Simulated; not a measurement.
# TeCe, r2SCAN: a self-consistent calculation at fixed positions

Program: an electronic-structure code (development build), plane waves with its own PAW datasets. The cell is a known structure type with other elements put in, at an estimated volume. It was generated, and needn't be a real material.

## Input

Lengths are in Å, energies in eV and positions fractional. Keys for the starting density, mixing and convergence are left out.

```yaml
crystal:
  lattice:
    - [3.864079, 0.0, 0.0]
    - [0.0, 3.864079, 0.0]
    - [0.0, 0.0, 3.261816]
  atoms:
    - { symbol: Te, position: [0.5, 0.5, 0.5] }
    - { symbol: Ce, position: [0.0, 0.0, 0.0] }
kpoints:
  mp_grid: { grid: [5, 5, 6], shift: [0.0, 0.0, 0.5] }
magnetization:
  spin_polarized: false
scf:
  occupations: { method: fermi_dirac, width: 0.0571 }
  lower_state_search: standard
hamiltonian:
  pseudopotentials: { kind: paw }
  xc: r2scan
basis:
  ecutwfc: 500
```

## Result

- Free energy: -13586.5322 eV per cell, -6793.2661 eV per atom (its zero depends on the PAW datasets)
- Energy extrapolated to zero smearing: -13586.4951 eV per cell
- Valence electrons: 28
- k-points at the start of the run: 18
- Spin: not polarised

Electrons near each atom are the smooth valence density's integral over a sphere (radii in Å: Te 1.40, Ce 1.40). The spheres may overlap, only waves up to 11 Å⁻¹ are summed, and the values aren't ionic charges.

| Atom | Electrons |
|---|---|
| Te 1 | 14.38 |
| Ce 2 | 9.51 |

Long-wave Fourier components of the smooth valence density, as its integral over the cell times exp(-iG·r), in electrons:

| h k l | d, Å | Re | Im |
|---|---|---|---|
| 0 1 0 | 3.864 | -4.84 | 0.00 |
| 1 0 0 | 3.864 | -4.84 | 0.00 |
| 0 0 1 | 3.262 | -4.93 | 0.00 |
| 1 1 0 | 2.732 | 12.4 | 0.00 |
| 1 -1 0 | 2.732 | 12.4 | 0.00 |
| 0 1 1 | 2.493 | 10.9 | 0.00 |
| 0 1 -1 | 2.493 | 10.9 | 0.00 |
| 1 0 1 | 2.493 | 10.9 | 0.00 |
| 1 0 -1 | 2.493 | 10.9 | 0.00 |
| 1 1 1 | 2.095 | -4.58 | 0.00 |
| 1 1 -1 | 2.095 | -4.58 | 0.00 |
| 1 -1 1 | 2.095 | -4.58 | 0.00 |
| 1 -1 -1 | 2.095 | -4.58 | 0.00 |
| 0 2 0 | 1.932 | 6.98 | 0.00 |

This state isn't known to be the ground state.
